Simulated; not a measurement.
# O6Pr2Cr2, a composed functional: a self-consistent calculation at fixed positions

Program: an electronic-structure code (development build), plane waves with its own PAW datasets. The cell is strained, with displaced atoms. It was generated, and needn't be a real material.

## Input

Lengths are in Å, energies in eV and positions fractional. Keys for the starting density, mixing and convergence are left out.

```yaml
crystal:
  lattice:
    - [7.839081, -0.004663, -0.009103]
    - [-0.002332, 3.871588, -0.003065]
    - [-0.004552, -0.003065, 3.83332]
  atoms:
    - { symbol: O, position: [0.24464, 0.492865, 0.021779] }
    - { symbol: O, position: [0.753149, 0.499582, 0.991693] }
    - { symbol: O, position: [0.994699, 0.487438, 0.499817] }
    - { symbol: O, position: [0.500045, 0.493066, 0.504262] }
    - { symbol: O, position: [0.245352, 0.98383, 0.495267] }
    - { symbol: O, position: [0.746575, 0.013831, 0.490329] }
    - { symbol: Pr, position: [0.007097, 0.992618, 0.996287] }
    - { symbol: Pr, position: [0.505411, 0.982323, 0.99591] }
    - { symbol: Cr, position: [0.240733, 0.486178, 0.48065] }
    - { symbol: Cr, position: [0.757157, 0.481068, 0.512734] }
kpoints:
  mp_grid: { grid: [3, 5, 5], shift: [0.5, 0.5, 0.0] }
magnetization:
  spin_polarized: false
scf:
  occupations: { method: fermi_dirac }
  lower_state_search: "off"
hamiltonian:
  pseudopotentials: { kind: paw }
  xc:
    exchange: { pbe: { weight: 1.0, kappa: 0.836, mu: 0.1768 } }
    correlation: lda
basis:
  ecutwfc: 420
```

## Result

- Free energy: -24132.4899 eV per cell, -2413.2490 eV per atom (its zero depends on the PAW datasets)
- Energy extrapolated to zero smearing: -24131.9547 eV per cell
- Valence electrons: 90
- k-points at the start of the run: 38
- Spin: not polarised

Electrons near each atom are the smooth valence density's integral over a sphere (radii in Å: O 0.95, Pr 1.40, Cr 1.40). The spheres may overlap, only waves up to 11 Å⁻¹ are summed, and the values aren't ionic charges.

| Atom | Electrons |
|---|---|
| O 1 | 5.78 |
| O 2 | 5.76 |
| O 3 | 5.77 |
| O 4 | 5.70 |
| O 5 | 5.75 |
| O 6 | 5.76 |
| Pr 7 | 10.36 |
| Pr 8 | 10.32 |
| Cr 9 | 14.72 |
| Cr 10 | 14.81 |

Long-wave Fourier components of the smooth valence density, as its integral over the cell times exp(-iG·r), in electrons:

| h k l | d, Å | Re | Im |
|---|---|---|---|
| 1 0 0 | 7.839 | 1.67 | 0.09 |
| 2 0 0 | 3.920 | -16.4 | -1.83 |
| 0 1 0 | 3.872 | -16.5 | -1.80 |
| 0 0 1 | 3.833 | -16.5 | -0.83 |
| 1 -1 0 | 3.473 | -2.24 | 0.49 |
| 1 1 0 | 3.470 | -0.15 | -0.92 |
| 1 0 -1 | 3.447 | 2.02 | -0.01 |
| 1 0 1 | 3.440 | -3.58 | -0.42 |
| 2 -1 0 | 2.756 | 18.7 | -3.37 |
| 2 1 0 | 2.753 | 18.9 | 1.05 |
| 2 0 -1 | 2.744 | 19.0 | -1.99 |
| 2 0 1 | 2.737 | 18.5 | 0.94 |
| 0 1 -1 | 2.726 | 18.7 | 2.36 |
| 0 1 1 | 2.722 | 18.6 | 3.29 |

This state isn't known to be the ground state.
